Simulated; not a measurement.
# LuSe2Na, a composed functional: a self-consistent calculation at fixed positions

Program: an electronic-structure code (development build), plane waves with its own PAW datasets. The cell is a known structure type with other elements put in, then strained and with its atoms displaced. It was generated, and needn't be a real material.

## Input

Lengths are in Å, energies in eV and positions fractional. Keys for the starting density, mixing and convergence are left out.

```yaml
crystal:
  lattice:
    - [1.978076, 3.651434, -0.010366]
    - [-2.129748, 3.739002, 0.047779]
    - [-0.047694, -2.426975, 6.950448]
  atoms:
    - { symbol: Lu, position: [0.976224, 0.991833, 0.995335] }
    - { symbol: Se, position: [0.261344, 0.266266, 0.758999] }
    - { symbol: Se, position: [0.747912, 0.735897, 0.241206] }
    - { symbol: Na, position: [0.527096, 0.497247, 0.4998] }
kpoints:
  mp_grid: { grid: [5, 5, 3], shift: [0.5, 0.0, 0.5] }
magnetization:
  spin_polarized: false
scf:
  occupations: { method: fermi_dirac }
  lower_state_search: "off"
hamiltonian:
  pseudopotentials: { kind: paw }
  xc: { exchange: { rpw86: 0.41, rpbe: 0.59 }, correlation: pbe }
basis:
  ecutwfc: 420
```

## Result

- Free energy: -27239.3848 eV per cell, -6809.8462 eV per atom (its zero depends on the PAW datasets)
- Energy extrapolated to zero smearing: -27239.3848 eV per cell
- Valence electrons: 66
- k-points at the start of the run: 38
- Spin: not polarised

Electrons near each atom are the smooth valence density's integral over a sphere (radii in Å: Lu 1.40, Se 1.40, Na 1.40). The spheres may overlap, only waves up to 11 Å⁻¹ are summed, and the values aren't ionic charges.

| Atom | Electrons |
|---|---|
| Lu 1 | 22.68 |
| Se 2 | 15.11 |
| Se 3 | 15.07 |
| Na 4 | 8.25 |

Long-wave Fourier components of the smooth valence density, as its integral over the cell times exp(-iG·r), in electrons:

| h k l | d, Å | Re | Im |
|---|---|---|---|
| 0 0 1 | 6.961 | 16.1 | 0.64 |
| 1 1 -1 | 3.630 | 13.5 | 4.25 |
| 0 1 0 | 3.616 | 9.33 | 0.85 |
| 1 1 0 | 3.492 | 1.32 | 3.49 |
| 0 0 2 | 3.480 | 1.70 | 1.13 |
| 1 0 0 | 3.465 | 10.3 | 3.96 |
| 0 1 -1 | 3.416 | 1.60 | 0.67 |
| 1 0 -1 | 3.360 | 1.43 | 1.67 |
| 0 1 1 | 3.035 | 45.6 | 1.35 |
| 1 1 -2 | 3.001 | 45.4 | 0.63 |
| 1 0 1 | 2.896 | 44.1 | 1.24 |
| 1 1 1 | 2.779 | 5.52 | 4.87 |
| 1 0 -2 | 2.720 | 8.35 | 2.63 |
| 0 1 -2 | 2.710 | 9.35 | -0.20 |

This state isn't known to be the ground state.
